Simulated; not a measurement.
# GaAlGeH, BLYP: a self-consistent calculation at fixed positions

Program: an electronic-structure code (development build), plane waves with its own PAW datasets. The cell is a known structure type with other elements put in, then strained and with its atoms displaced. It was generated, and needn't be a real material.

## Input

Lengths are in Å, energies in eV and positions fractional. Keys for the starting density, mixing and convergence are left out.

```yaml
crystal:
  lattice:
    - [1.956312, 3.242954, 0.113137]
    - [-1.921537, 3.222877, 0.06777]
    - [0.054625, 0.12576, 4.645171]
  atoms:
    - { symbol: Ga, position: [0.672399, 0.646889, 0.540472] }
    - { symbol: Al, position: [0.997678, 0.981043, 0.017403] }
    - { symbol: Ge, position: [0.359882, 0.317911, 0.420352] }
    - { symbol: H, position: [0.681789, 0.649511, 0.893803] }
kpoints:
  mp_grid: { grid: [5, 5, 4], shift: [0.0, 0.0, 0.5] }
magnetization:
  spin_polarized: false
scf:
  occupations: { method: fermi_dirac }
  lower_state_search: "off"
hamiltonian:
  pseudopotentials: { kind: paw }
  xc: blyp
basis:
  ecutwfc: 420
```

## Result

- Free energy: -8652.0983 eV per cell, -2163.0246 eV per atom (its zero depends on the PAW datasets)
- Energy extrapolated to zero smearing: -8652.0741 eV per cell
- Valence electrons: 31
- k-points at the start of the run: 50
- Spin: not polarised

Electrons near each atom are the smooth valence density's integral over a sphere (radii in Å: Ga 1.40, Al 1.40, Ge 1.40, H 0.66). The spheres may overlap, only waves up to 11 Å⁻¹ are summed, and the values aren't ionic charges.

| Atom | Electrons |
|---|---|
| Ga 1 | 12.70 |
| Al 2 | 1.80 |
| Ge 3 | 13.45 |
| H 4 | 0.69 |

Long-wave Fourier components of the smooth valence density, as its integral over the cell times exp(-iG·r), in electrons:

| h k l | d, Å | Re | Im |
|---|---|---|---|
| 0 0 1 | 4.639 | -18.8 | -2.55 |
| 1 0 0 | 3.338 | -10.7 | 1.23 |
| 0 1 0 | 3.310 | -9.81 | -1.04 |
| 1 1 0 | 3.229 | -8.18 | -0.01 |
| 1 0 1 | 2.774 | 3.50 | 0.91 |
| 1 1 1 | 2.721 | 13.4 | 0.70 |
| 0 1 1 | 2.705 | 2.25 | 1.35 |
| 0 1 -1 | 2.684 | 14.3 | 0.87 |
| 1 0 -1 | 2.650 | 14.5 | -2.26 |
| 1 1 -1 | 2.585 | 0.65 | -0.82 |
| 0 0 2 | 2.320 | 11.4 | 3.66 |
| 1 0 2 | 1.949 | 1.71 | -0.10 |
| 1 -1 0 | 1.938 | 13.8 | -2.99 |
| 1 1 2 | 1.935 | -12.2 | -3.46 |

This state isn't known to be the ground state.
